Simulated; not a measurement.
# Bi4Cs6, PBE: a self-consistent calculation at fixed positions

Program: an electronic-structure code (development build), plane waves with its own PAW datasets. The cell is a slab in vacuum. It was generated, and needn't be a real material.

## Input

Lengths are in Å, energies in eV and positions fractional. Keys for the starting density, mixing and convergence are left out.

```yaml
crystal:
  lattice:
    - [7.528193, 0.0, 0.0]
    - [-0.000905, 7.291996, 0.0]
    - [0.0, 0.0, 18.842173]
  atoms:
    - { symbol: Bi, position: [0.10902, 0.505678, 0.384668] }
    - { symbol: Bi, position: [0.863177, 0.269164, 0.283221] }
    - { symbol: Bi, position: [0.139645, 0.730676, 0.038343] }
    - { symbol: Bi, position: [0.360284, 0.917685, 0.117981] }
    - { symbol: Cs, position: [0.874968, 0.764232, 0.227184] }
    - { symbol: Cs, position: [0.60249, 0.417518, 0.471417] }
    - { symbol: Cs, position: [0.385535, 0.40424, 0.203465] }
    - { symbol: Cs, position: [0.93132, 0.984775, 0.460995] }
    - { symbol: Cs, position: [0.324234, 0.968801, 0.340757] }
    - { symbol: Cs, position: [0.885165, 0.202921, 0.094967] }
kpoints:
  mp_grid: { grid: [3, 3, 1], shift: [0.5, 0.0, 0.0] }
magnetization:
  spin_polarized: false
scf:
  occupations: { method: fermi_dirac, width: 0.1257 }
  lower_state_search: "off"
hamiltonian:
  pseudopotentials: { kind: paw }
  xc: pbe
basis:
  ecutwfc: 420
```

## Result

- Free energy: -83612.2811 eV per cell, -8361.2281 eV per atom (its zero depends on the PAW datasets)
- Energy extrapolated to zero smearing: -83612.0425 eV per cell
- Valence electrons: 114
- k-points at the start of the run: 5
- Spin: not polarised

Electrons near each atom are the smooth valence density's integral over a sphere (radii in Å: Bi 1.40, Cs 1.40). The spheres may overlap, only waves up to 11 Å⁻¹ are summed, and the values aren't ionic charges.

| Atom | Electrons |
|---|---|
| Bi 1 | 12.83 |
| Bi 2 | 12.86 |
| Bi 3 | 12.91 |
| Bi 4 | 12.93 |
| Cs 5 | 6.69 |
| Cs 6 | 6.67 |
| Cs 7 | 6.69 |
| Cs 8 | 6.68 |
| Cs 9 | 6.68 |
| Cs 10 | 6.68 |

Long-wave Fourier components of the smooth valence density, as its integral over the cell times exp(-iG·r), in electrons:

| h k l | d, Å | Re | Im |
|---|---|---|---|
| 0 0 1 | 18.842 | 0.46 | -70.6 |
| 0 0 2 | 9.421 | 2.19 | -0.75 |
| 1 0 0 | 7.528 | 22.1 | -13.2 |
| 0 1 0 | 7.292 | -0.38 | 1.78 |
| 1 0 1 | 6.991 | -8.78 | -26.0 |
| 1 0 -1 | 6.991 | 2.63 | -1.10 |
| 0 1 1 | 6.801 | 7.82 | 16.7 |
| 0 1 -1 | 6.801 | 18.0 | 15.9 |
| 0 0 3 | 6.281 | 3.20 | -23.9 |
| 1 0 2 | 5.881 | -1.51 | 2.44 |
| 1 0 -2 | 5.881 | 7.65 | -22.5 |
| 0 1 2 | 5.766 | 12.1 | -0.72 |
| 0 1 -2 | 5.766 | -8.64 | 30.1 |
| 1 -1 0 | 5.238 | -28.3 | -2.61 |

This state isn't known to be the ground state.
